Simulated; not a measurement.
# Au2Tm2Sn2, PBE: a self-consistent calculation at fixed positions

Program: an electronic-structure code (development build), plane waves with its own PAW datasets. The cell matches entry 1510303 of the Crystallography Open Database, at 0.972 times its volume per atom.

## Input

Lengths are in Å, energies in eV and positions fractional. Keys for the starting density, mixing and convergence are left out.

```yaml
crystal:
  lattice:
    - [3.26488439, 3.26488439, 6.52976879]
    - [6.52976879, 3.26488439, 3.26488439]
    - [3.26488439, 6.52976879, 3.26488439]
  atoms:
    - { symbol: Au, position: [0.125, 0.125, 0.125] }
    - { symbol: Au, position: [0.625, 0.625, 0.625] }
    - { symbol: Tm, position: [0.25, 0.25, 0.25], spin: 2.0 }
    - { symbol: Tm, position: [0.75, 0.75, 0.75], spin: 2.0 }
    - { symbol: Sn, position: [0.0, 0.0, 0.0] }
    - { symbol: Sn, position: [0.5, 0.5, 0.5] }
kpoints:
  mp_grid: { grid: [5, 5, 5], shift: [0.0, 0.0, 0.0] }
magnetization:
  spin_polarized: true
scf:
  occupations: { method: gaussian, width: 0.1357 }
hamiltonian:
  pseudopotentials: { kind: paw }
  xc: pbe
basis:
  ecutwfc: 420
```

## Result

- Free energy: -64174.2243 eV per cell, -10695.7040 eV per atom (its zero depends on the PAW datasets)
- Energy extrapolated to zero smearing: -64174.1152 eV per cell
- Valence electrons: 112
- k-points at the start of the run: 63 (the crystal's symmetry wasn't imposed)
- Spin: collinear
- Total spin moment of the cell: about 3.1 μB

Electrons near each atom are the smooth valence density's integral over a sphere (radii in Å: Au 1.40, Tm 1.40, Sn 1.40). The spheres may overlap, only waves up to 11 Å⁻¹ are summed, and the values aren't ionic charges. The spin moments are the program's own, from other spheres that don't overlap.

| Atom | Electrons | Spin moment, μB |
|---|---|---|
| Au 1 | 18.11 | 0.01 |
| Au 2 | 18.11 | 0.01 |
| Tm 3 | 20.85 | 1.48 |
| Tm 4 | 20.85 | 1.48 |
| Sn 5 | 12.42 | 0.01 |
| Sn 6 | 12.42 | 0.01 |

Long-wave Fourier components of the smooth valence density, as its integral over the cell times exp(-iG·r), in electrons:

| h k l | d, Å | Re | Im |
|---|---|---|---|
| 1 0 1 | 3.770 | -15.9 | -27.7 |
| 0 1 1 | 3.770 | -15.9 | -27.7 |
| 1 1 0 | 3.770 | -15.9 | -27.7 |
| 2 2 2 | 3.770 | -15.9 | 27.7 |
| 2 1 1 | 3.265 | 25.3 | 0.00 |
| 1 1 2 | 3.265 | 25.3 | 0.00 |
| 1 2 1 | 3.265 | 25.3 | 0.00 |
| 0 1 -1 | 2.309 | 56.1 | 0.00 |
| 1 0 -1 | 2.309 | 56.1 | 0.00 |
| 1 -1 0 | 2.309 | 56.1 | 0.00 |
| 3 2 3 | 2.309 | 56.1 | 0.00 |
| 3 3 2 | 2.309 | 56.1 | 0.00 |
| 2 3 3 | 2.309 | 56.1 | 0.00 |
| 0 0 2 | 1.969 | -12.7 | -13.5 |

This state isn't known to be the ground state. An open f shell has many self-consistent states, and a run often ends in a higher one.
